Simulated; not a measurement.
# Gd4Ge4Ta4, PBE: a self-consistent calculation at fixed positions

Program: an electronic-structure code (development build), plane waves with its own PAW datasets. The cell is a known structure type with other elements put in, then strained and with its atoms displaced. It was generated, and needn't be a real material.

## Input

Lengths are in Å, energies in eV and positions fractional. Keys for the starting density, mixing and convergence are left out.

```yaml
crystal:
  lattice:
    - [7.26998, 0.13884, -0.131472]
    - [0.081125, 4.195089, -0.011941]
    - [-0.150981, -0.023469, 8.377549]
  atoms:
    - { symbol: Gd, position: [0.523093, 0.239224, 0.360467] }
    - { symbol: Gd, position: [0.951736, 0.796256, 0.823182] }
    - { symbol: Gd, position: [0.04717, 0.239543, 0.149542] }
    - { symbol: Gd, position: [0.460079, 0.712398, 0.687836] }
    - { symbol: Ge, position: [0.77224, 0.252367, 0.640216] }
    - { symbol: Ge, position: [0.743376, 0.759688, 0.104333] }
    - { symbol: Ge, position: [0.277782, 0.201045, 0.854761] }
    - { symbol: Ge, position: [0.250539, 0.7664, 0.386906] }
    - { symbol: Ta, position: [0.145539, 0.310718, 0.569243] }
    - { symbol: Ta, position: [0.367262, 0.707343, 0.043385] }
    - { symbol: Ta, position: [0.641041, 0.258579, 0.945504] }
    - { symbol: Ta, position: [0.840241, 0.742073, 0.439504] }
kpoints:
  mp_grid: { grid: [3, 4, 2], shift: [0.0, 0.0, 0.5] }
magnetization:
  spin_polarized: false
scf:
  occupations: { method: fermi_dirac }
  lower_state_search: "off"
hamiltonian:
  pseudopotentials: { kind: paw }
  xc: pbe
basis:
  ecutwfc: 420
```

## Result

- Free energy: -94212.5265 eV per cell, -7851.0439 eV per atom (its zero depends on the PAW datasets)
- Energy extrapolated to zero smearing: -94210.9477 eV per cell
- Valence electrons: 180
- k-points at the start of the run: 12
- Spin: not polarised

Electrons near each atom are the smooth valence density's integral over a sphere (radii in Å: Gd 1.40, Ge 1.40, Ta 1.40). The spheres may overlap, only waves up to 11 Å⁻¹ are summed, and the values aren't ionic charges.

| Atom | Electrons |
|---|---|
| Gd 1 | 15.92 |
| Gd 2 | 16.01 |
| Gd 3 | 15.88 |
| Gd 4 | 16.03 |
| Ge 5 | 13.28 |
| Ge 6 | 13.29 |
| Ge 7 | 13.37 |
| Ge 8 | 13.16 |
| Ta 9 | 11.14 |
| Ta 10 | 11.13 |
| Ta 11 | 11.27 |
| Ta 12 | 11.01 |

Long-wave Fourier components of the smooth valence density, as its integral over the cell times exp(-iG·r), in electrons:

| h k l | d, Å | Re | Im |
|---|---|---|---|
| 0 0 1 | 8.373 | 1.17 | 9.46 |
| 1 0 0 | 7.262 | -3.61 | -0.53 |
| 1 0 -1 | 5.587 | 3.88 | 3.43 |
| 1 0 1 | 5.391 | 2.27 | 2.35 |
| 0 1 0 | 4.193 | 0.95 | -0.08 |
| 0 0 2 | 4.187 | 2.58 | 2.07 |
| 0 1 -1 | 3.756 | 5.14 | 1.64 |
| 0 1 1 | 3.742 | 5.06 | 1.31 |
| 1 1 0 | 3.693 | 2.65 | 0.61 |
| 1 0 -2 | 3.685 | -17.4 | 12.7 |
| 2 0 0 | 3.631 | -7.08 | 8.03 |
| 1 -1 0 | 3.572 | 7.52 | 1.53 |
| 1 0 2 | 3.572 | 12.9 | -6.36 |
| 1 1 -1 | 3.407 | -8.84 | -9.92 |

This state isn't known to be the ground state.
